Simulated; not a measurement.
# O2Sm2Te, PBE: a self-consistent calculation at fixed positions

Program: an electronic-structure code (development build), plane waves with its own PAW datasets. The cell matches entry 1522149 of the Crystallography Open Database, at 0.995 times its volume per atom.

## Input

Lengths are in Å, energies in eV and positions fractional. Keys for the starting density, mixing and convergence are left out.

```yaml
crystal:
  lattice:
    - [0.0, 3.990916, 0.0]
    - [3.990916, 0.0, 0.0]
    - [1.995458, 1.995458, -6.315814]
  atoms:
    - { symbol: O, position: [0.25, 0.75, 0.5] }
    - { symbol: O, position: [0.75, 0.25, 0.5] }
    - { symbol: Sm, position: [0.33996, 0.33996, 0.32008] }
    - { symbol: Sm, position: [0.66004, 0.66004, 0.67992] }
    - { symbol: Te, position: [0.0, 0.0, 0.0] }
kpoints:
  mp_grid: { grid: [5, 5, 3], shift: [0.5, 0.5, 0.5] }
magnetization:
  spin_polarized: false
scf:
  occupations: { method: fermi_dirac }
  lower_state_search: "off"
hamiltonian:
  pseudopotentials: { kind: paw }
  xc: pbe
basis:
  ecutwfc: 420
```

## Result

- Free energy: -24603.9659 eV per cell, -4920.7932 eV per atom (its zero depends on the PAW datasets)
- Energy extrapolated to zero smearing: -24603.2295 eV per cell
- Valence electrons: 60
- k-points at the start of the run: 24
- Spin: not polarised

Electrons near each atom are the smooth valence density's integral over a sphere (radii in Å: O 0.95, Sm 1.40, Te 1.40). The spheres may overlap, only waves up to 11 Å⁻¹ are summed, and the values aren't ionic charges.

| Atom | Electrons |
|---|---|
| O 1 | 5.70 |
| O 2 | 5.70 |
| Sm 3 | 13.78 |
| Sm 4 | 13.78 |
| Te 5 | 14.16 |

Long-wave Fourier components of the smooth valence density, as its integral over the cell times exp(-iG·r), in electrons:

| h k l | d, Å | Re | Im |
|---|---|---|---|
| 0 0 1 | 6.316 | -8.90 | 0.00 |
| 0 1 0 | 3.805 | 0.05 | 0.00 |
| 0 1 1 | 3.805 | 0.05 | 0.00 |
| 1 0 0 | 3.805 | 0.05 | 0.00 |
| 1 0 1 | 3.805 | 0.05 | 0.00 |
| 0 0 2 | 3.158 | 7.59 | 0.00 |
| 0 1 2 | 2.897 | 25.7 | 0.00 |
| 0 1 -1 | 2.897 | 25.7 | 0.00 |
| 1 0 2 | 2.897 | 25.7 | 0.00 |
| 1 0 -1 | 2.897 | 25.7 | 0.00 |
| 1 1 1 | 2.822 | 16.4 | 0.00 |
| 1 -1 0 | 2.822 | 16.4 | 0.00 |
| 1 1 0 | 2.576 | 9.88 | 0.00 |
| 1 1 2 | 2.576 | 9.88 | 0.00 |

This state isn't known to be the ground state.
